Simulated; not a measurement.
# RhAs, PBE: a self-consistent calculation at fixed positions

Program: an electronic-structure code (development build), plane waves with its own PAW datasets. The cell is a known structure type with other elements put in, at an estimated volume. It was generated, and needn't be a real material.

## Input

Lengths are in Å, energies in eV and positions fractional. Keys for the starting density, mixing and convergence are left out.

```yaml
crystal:
  lattice:
    - [0.0, 2.556183, 2.556183]
    - [2.556183, 0.0, 2.556183]
    - [2.556183, 2.556183, 0.0]
  atoms:
    - { symbol: Rh, position: [0.0, 0.0, 0.0] }
    - { symbol: As, position: [0.5, 0.5, 0.5] }
kpoints:
  mp_grid: { grid: [6, 6, 6], shift: [0.0, 0.0, 0.0] }
magnetization:
  spin_polarized: false
scf:
  occupations: { method: gaussian, width: 0.0149 }
  lower_state_search: "off"
hamiltonian:
  pseudopotentials: { kind: paw }
  xc: pbe
basis:
  ecutwfc: 420
```

## Result

- Free energy: -11259.0943 eV per cell, -5629.5471 eV per atom (its zero depends on the PAW datasets)
- Energy extrapolated to zero smearing: -11259.0941 eV per cell
- Valence electrons: 32
- k-points at the start of the run: 16
- Spin: not polarised

Electrons near each atom are the smooth valence density's integral over a sphere (radii in Å: Rh 1.40, As 1.40). The spheres may overlap, only waves up to 11 Å⁻¹ are summed, and the values aren't ionic charges.

| Atom | Electrons |
|---|---|
| Rh 1 | 16.37 |
| As 2 | 14.20 |

Long-wave Fourier components of the smooth valence density, as the integral over the cell of the density times exp(-iG·r), in electrons:

| h k l | d, Å | Re | Im |
|---|---|---|---|
| 0 0 1 | 2.952 | 0.69 | 0.00 |
| 0 1 0 | 2.952 | 0.69 | 0.00 |
| 1 0 0 | 2.952 | 0.69 | 0.00 |
| 1 1 1 | 2.952 | 0.69 | 0.00 |
| 0 1 1 | 2.556 | 18.1 | 0.00 |
| 1 0 1 | 2.556 | 18.1 | 0.00 |
| 1 1 0 | 2.556 | 18.1 | 0.00 |
| 0 1 -1 | 1.808 | 12.1 | 0.00 |
| 1 0 -1 | 1.808 | 12.1 | 0.00 |
| 1 1 2 | 1.808 | 12.1 | 0.00 |
| 1 2 1 | 1.808 | 12.1 | 0.00 |
| 1 -1 0 | 1.808 | 12.1 | 0.00 |
| 2 1 1 | 1.808 | 12.1 | 0.00 |
| 0 1 2 | 1.541 | -1.25 | 0.00 |

This state isn't known to be the ground state.
